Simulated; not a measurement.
# Yb2Cu2Si6, PBE: a self-consistent calculation at fixed positions

Program: an electronic-structure code (development build), plane waves with its own PAW datasets. The cell is a known structure type with other elements put in, then strained and with its atoms displaced. It was generated, and needn't be a real material.

## Input

Lengths are in Å, energies in eV and positions fractional. Keys for the starting density, mixing and convergence are left out.

```yaml
crystal:
  lattice:
    - [-0.011673, 4.10083, -0.133801]
    - [5.977045, -2.066807, 0.100565]
    - [2.978296, 0.241673, -7.287964]
  atoms:
    - { symbol: Yb, position: [0.012452, 0.021007, 0.468298] }
    - { symbol: Yb, position: [0.9668, 0.996972, 0.989727] }
    - { symbol: Cu, position: [0.380382, 0.78591, 0.794637] }
    - { symbol: Cu, position: [0.609956, 0.208397, 0.205368] }
    - { symbol: Si, position: [0.809476, 0.532912, 0.84342] }
    - { symbol: Si, position: [0.213947, 0.538695, 0.113636] }
    - { symbol: Si, position: [0.26761, 0.493108, 0.631089] }
    - { symbol: Si, position: [0.793067, 0.51668, 0.370847] }
    - { symbol: Si, position: [0.457853, 0.818343, 0.268756] }
    - { symbol: Si, position: [0.625523, 0.208129, 0.693668] }
kpoints:
  mp_grid: { grid: [5, 3, 3], shift: [0.0, 0.5, 0.5] }
magnetization:
  spin_polarized: false
scf:
  occupations: { method: methfessel_paxton, width: 0.1149 }
  lower_state_search: "off"
hamiltonian:
  pseudopotentials: { kind: paw }
  xc: pbe
basis:
  ecutwfc: 420
```

## Result

- Free energy: -44655.6721 eV per cell, -4465.5672 eV per atom (its zero depends on the PAW datasets)
- Energy extrapolated to zero smearing: -44655.6716 eV per cell
- Valence electrons: 110
- k-points at the start of the run: 23
- Spin: not polarised

Electrons near each atom are the smooth valence density's integral over a sphere (radii in Å: Yb 1.40, Cu 1.40, Si 1.40). The spheres may overlap, only waves up to 11 Å⁻¹ are summed, and the values aren't ionic charges.

| Atom | Electrons |
|---|---|
| Yb 1 | 22.06 |
| Yb 2 | 22.13 |
| Cu 3 | 18.88 |
| Cu 4 | 18.73 |
| Si 5 | 3.29 |
| Si 6 | 3.34 |
| Si 7 | 3.28 |
| Si 8 | 3.30 |
| Si 9 | 3.58 |
| Si 10 | 3.44 |

Long-wave Fourier components of the smooth valence density, as its integral over the cell times exp(-iG·r), in electrons:

| h k l | d, Å | Re | Im |
|---|---|---|---|
| 0 0 1 | 7.293 | 8.72 | -2.56 |
| 0 1 0 | 5.538 | 41.2 | -0.96 |
| 0 1 1 | 5.514 | -25.1 | 0.13 |
| 1 -1 0 | 3.878 | 6.63 | 4.58 |
| 1 0 0 | 3.803 | 10.9 | 2.39 |
| 0 1 -1 | 3.782 | 29.3 | 7.29 |
| 0 1 2 | 3.758 | 11.0 | 6.82 |
| 1 0 1 | 3.670 | 12.4 | 2.76 |
| 0 0 2 | 3.646 | 4.54 | 8.56 |
| 1 -1 -1 | 3.525 | 7.97 | 5.01 |
| 1 -1 1 | 3.332 | -21.9 | 0.33 |
| 1 0 -1 | 3.136 | -22.7 | 5.51 |
| 0 2 1 | 2.986 | -18.9 | 1.64 |
| 1 0 2 | 2.925 | 57.1 | 11.3 |

This state isn't known to be the ground state.
